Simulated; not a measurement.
# Ni4B2, PBE: a self-consistent calculation at fixed positions

Program: an electronic-structure code (development build), plane waves with its own PAW datasets. The cell matches entry 1010476 of the Crystallography Open Database, at 1.003 times its volume per atom.

## Input

Lengths are in Å, energies in eV and positions fractional. Keys for the starting density, mixing and convergence are left out.

```yaml
crystal:
  lattice:
    - [-2.49261673, 2.49261673, 2.1202258]
    - [2.49261673, -2.49261673, 2.1202258]
    - [2.49261673, 2.49261673, -2.1202258]
  atoms:
    - { symbol: Ni, position: [0.417, 0.417, 0.334] }
    - { symbol: Ni, position: [0.583, 0.917, 0.0] }
    - { symbol: Ni, position: [0.083, 0.083, 0.666] }
    - { symbol: Ni, position: [0.917, 0.583, 0.0] }
    - { symbol: B, position: [0.0, 0.5, 0.5] }
    - { symbol: B, position: [0.5, 0.0, 0.5] }
  symmetry: { detect: false, time_reversal: true }
kpoints:
  mp_grid: { grid: [6, 6, 5], shift: [0.5, 0.5, 0.0] }
magnetization:
  spin_polarized: true
scf:
  occupations: { method: gaussian, width: 0.0445 }
  lower_state_search: "off"
hamiltonian:
  pseudopotentials: { kind: paw }
  xc: pbe
basis:
  ecutwfc: 420
```

## Result

- Free energy: -23672.4459 eV per cell, -3945.4076 eV per atom (its zero depends on the PAW datasets)
- Energy extrapolated to zero smearing: -23672.4434 eV per cell
- Valence electrons: 78
- k-points at the start of the run: 90
- Spin: collinear, with every site's spin moment under 0.01 μB

Electrons near each atom are the smooth valence density's integral over a sphere (radii in Å: Ni 1.38, B 1.15). The spheres may overlap, only waves up to 11 Å⁻¹ are summed, and the values aren't ionic charges.

| Atom | Electrons |
|---|---|
| Ni 1 | 18.29 |
| Ni 2 | 18.29 |
| Ni 3 | 18.29 |
| Ni 4 | 18.29 |
| B 5 | 3.09 |
| B 6 | 3.09 |

Long-wave Fourier components of the smooth valence density, as its integral over the cell times exp(-iG·r), in electrons:

| h k l | d, Å | Re | Im |
|---|---|---|---|
| 0 0 1 | 3.525 | 11.1 | 0.00 |
| 1 -1 0 | 3.525 | 11.1 | 0.00 |
| 1 -1 1 | 2.493 | -22.9 | 0.00 |
| 1 -1 -1 | 2.493 | -22.9 | 0.00 |
| 1 1 -1 | 2.120 | -42.5 | 0.00 |
| 0 1 1 | 1.973 | 0.00 | 30.9 |
| 0 1 -2 | 1.973 | 0.00 | 30.9 |
| 1 0 1 | 1.973 | 0.00 | 30.9 |
| 1 0 -2 | 1.973 | 0.00 | 30.9 |
| 1 -2 0 | 1.973 | 0.00 | 30.9 |
| 1 -2 1 | 1.973 | 0.00 | 30.9 |
| 2 -1 0 | 1.973 | 0.00 | -30.9 |
| 2 -1 -1 | 1.973 | 0.00 | -30.9 |
| 0 2 -1 | 1.817 | -10.1 | 0.00 |

This state isn't known to be the ground state.
